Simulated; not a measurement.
# PtC5H15, r2SCAN: a self-consistent calculation at fixed positions

Program: an electronic-structure code (development build), plane waves with its own PAW datasets. The system is an isolated atom, molecule or cluster in a periodic box.

## Input

Lengths are in Å, energies in eV and positions fractional. Keys for the starting density, mixing and convergence are left out.

```yaml
crystal:
  lattice:
    - [14.130428, 0.0, 0.0]
    - [0.0, 14.108778, 0.0]
    - [0.0, 0.0, 13.861622]
  atoms:
    - { symbol: Pt, position: [0.483507499, 0.514134827, 0.486839703] }
    - { symbol: C, position: [0.607628174, 0.49930697, 0.442360502] }
    - { symbol: H, position: [0.618642015, 0.448108161, 0.373413593] }
    - { symbol: H, position: [0.631164216, 0.564905604, 0.40064725] }
    - { symbol: H, position: [0.663138184, 0.478226415, 0.488326183] }
    - { symbol: C, position: [0.453224267, 0.432281142, 0.609367466] }
    - { symbol: H, position: [0.42228514, 0.357722962, 0.59080649] }
    - { symbol: H, position: [0.514301869, 0.416727768, 0.656605719] }
    - { symbol: H, position: [0.4005128, 0.464749464, 0.645136952] }
    - { symbol: C, position: [0.378268796, 0.594851937, 0.431573784] }
    - { symbol: H, position: [0.34586497, 0.554313625, 0.372583104] }
    - { symbol: H, position: [0.336861816, 0.617457931, 0.489882542] }
    - { symbol: H, position: [0.42445476, 0.64996037, 0.401625143] }
    - { symbol: C, position: [0.439413342, 0.393650985, 0.403505249] }
    - { symbol: H, position: [0.455063665, 0.337378749, 0.453003776] }
    - { symbol: H, position: [0.359333107, 0.406786117, 0.385111574] }
    - { symbol: H, position: [0.480484602, 0.401665366, 0.343394281] }
    - { symbol: C, position: [0.526612314, 0.611061037, 0.583798943] }
    - { symbol: H, position: [0.55681004, 0.594001143, 0.649389283] }
    - { symbol: H, position: [0.58565138, 0.652385299, 0.54057604] }
    - { symbol: H, position: [0.461578856, 0.662621251, 0.597561966] }
kpoints:
  mp_grid: { grid: [1, 1, 1], shift: [0.0, 0.0, 0.0] }
magnetization:
  spin_polarized: false
scf:
  occupations: { method: fermi_dirac }
  lower_state_search: "off"
hamiltonian:
  pseudopotentials: { kind: paw }
  xc: r2scan
total_charge: -1
basis:
  ecutwfc: 500
```

## Result

- Free energy: -14033.0441 eV per cell, -668.2402 eV per atom (its zero depends on the PAW datasets)
- Energy extrapolated to zero smearing: -14032.9909 eV per cell
- Valence electrons: 54
- k-points at the start of the run: 1
- Spin: not polarised

Electrons near each atom are the smooth valence density's integral over a sphere (radii in Å: Pt 1.40, C 1.06, H 0.66). The spheres may overlap, only waves up to 11 Å⁻¹ are summed, and the values aren't ionic charges.

| Atom | Electrons |
|---|---|
| Pt 1 | 17.75 |
| C 2 | 4.50 |
| H 3 | 0.77 |
| H 4 | 0.83 |
| H 5 | 0.93 |
| C 6 | 4.38 |
| H 7 | 0.80 |
| H 8 | 0.86 |
| H 9 | 1.00 |
| C 10 | 4.54 |
| H 11 | 0.87 |
| H 12 | 0.92 |
| H 13 | 0.86 |
| C 14 | 4.43 |
| H 15 | 0.90 |
| H 16 | 0.79 |
| H 17 | 0.97 |
| C 18 | 4.38 |
| H 19 | 0.96 |
| H 20 | 0.79 |
| H 21 | 0.78 |

Long-wave Fourier components of the smooth valence density, as its integral over the cell times exp(-iG·r), in electrons:

| h k l | d, Å | Re | Im |
|---|---|---|---|
| 1 0 0 | 14.130 | -46.9 | -5.51 |
| 0 1 0 | 14.109 | -46.3 | 2.75 |
| 0 0 1 | 13.862 | -46.4 | -3.09 |
| 1 1 0 | 9.984 | 39.9 | 2.04 |
| 1 -1 0 | 9.984 | 40.7 | 5.85 |
| 1 0 1 | 9.895 | 39.2 | 5.83 |
| 1 0 -1 | 9.895 | 41.7 | 3.03 |
| 0 1 1 | 9.888 | 38.9 | -0.21 |
| 0 1 -1 | 9.888 | 41.2 | -6.12 |
| 1 1 1 | 8.101 | -33.0 | -3.37 |
| 1 1 -1 | 8.101 | -36.9 | 1.80 |
| 1 -1 1 | 8.101 | -35.9 | -5.89 |
| 1 -1 -1 | 8.101 | -34.4 | -5.08 |
| 2 0 0 | 7.065 | 30.7 | 8.80 |

This state isn't known to be the ground state.
